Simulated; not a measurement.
# Sb4Zr4Pd4, PBE: a self-consistent calculation at fixed positions

Program: an electronic-structure code (development build), plane waves with its own PAW datasets. The cell is strained, with displaced atoms. It was generated, and needn't be a real material.

## Input

Lengths are in Å, energies in eV and positions fractional. Keys for the starting density, mixing and convergence are left out.

```yaml
crystal:
  lattice:
    - [6.791086, -0.111238, 0.074798]
    - [-0.070018, 4.277783, -0.016106]
    - [0.08639, -0.029553, 7.540112]
  atoms:
    - { symbol: Sb, position: [0.256288, 0.244437, 0.102489] }
    - { symbol: Sb, position: [0.237226, 0.730099, 0.6044] }
    - { symbol: Sb, position: [0.749596, 0.248715, 0.39346] }
    - { symbol: Sb, position: [0.738248, 0.736321, 0.890651] }
    - { symbol: Zr, position: [0.523652, 0.252968, 0.696189] }
    - { symbol: Zr, position: [0.986305, 0.75208, 0.198274] }
    - { symbol: Zr, position: [0.013049, 0.260418, 0.804083] }
    - { symbol: Zr, position: [0.485225, 0.75664, 0.300735] }
    - { symbol: Pd, position: [0.657646, 0.2478, 0.063983] }
    - { symbol: Pd, position: [0.841094, 0.744352, 0.564203] }
    - { symbol: Pd, position: [0.147201, 0.246225, 0.431668] }
    - { symbol: Pd, position: [0.346777, 0.748694, 0.927956] }
kpoints:
  mp_grid: { grid: [3, 4, 3], shift: [0.0, 0.0, 0.5] }
magnetization:
  spin_polarized: false
scf:
  occupations: { method: fermi_dirac }
  lower_state_search: "off"
hamiltonian:
  pseudopotentials: { kind: paw }
  xc: pbe
basis:
  ecutwfc: 420
```

## Result

- Free energy: -70572.3077 eV per cell, -5881.0256 eV per atom (its zero depends on the PAW datasets)
- Energy extrapolated to zero smearing: -70572.2169 eV per cell
- Valence electrons: 180
- k-points at the start of the run: 19
- Spin: not polarised

Electrons near each atom are the smooth valence density's integral over a sphere (radii in Å: Sb 1.40, Zr 1.40, Pd 1.40). The spheres may overlap, only waves up to 11 Å⁻¹ are summed, and the values aren't ionic charges.

| Atom | Electrons |
|---|---|
| Sb 1 | 13.54 |
| Sb 2 | 13.54 |
| Sb 3 | 13.58 |
| Sb 4 | 13.58 |
| Zr 5 | 10.11 |
| Zr 6 | 10.08 |
| Zr 7 | 10.10 |
| Zr 8 | 10.09 |
| Pd 9 | 17.66 |
| Pd 10 | 17.66 |
| Pd 11 | 17.64 |
| Pd 12 | 17.65 |

Long-wave Fourier components of the smooth valence density, as its integral over the cell times exp(-iG·r), in electrons:

| h k l | d, Å | Re | Im |
|---|---|---|---|
| 0 0 1 | 7.539 | -0.13 | 0.58 |
| 1 0 0 | 6.787 | 0.01 | 1.57 |
| 1 0 1 | 5.101 | -21.9 | -1.41 |
| 1 0 -1 | 4.989 | -21.2 | 0.03 |
| 0 1 0 | 4.276 | -2.23 | -0.12 |
| 0 0 2 | 3.769 | 22.6 | 1.61 |
| 0 1 -1 | 3.731 | 20.3 | 2.38 |
| 0 1 1 | 3.708 | -19.1 | -3.77 |
| 1 -1 0 | 3.672 | -1.48 | 0.38 |
| 1 1 0 | 3.566 | 0.05 | -0.94 |
| 2 0 0 | 3.393 | -30.8 | -3.37 |
| 1 0 2 | 3.327 | -4.27 | -0.33 |
| 1 -1 1 | 3.325 | -7.22 | -1.15 |
| 1 -1 -1 | 3.278 | -6.01 | 0.02 |

This state isn't known to be the ground state.
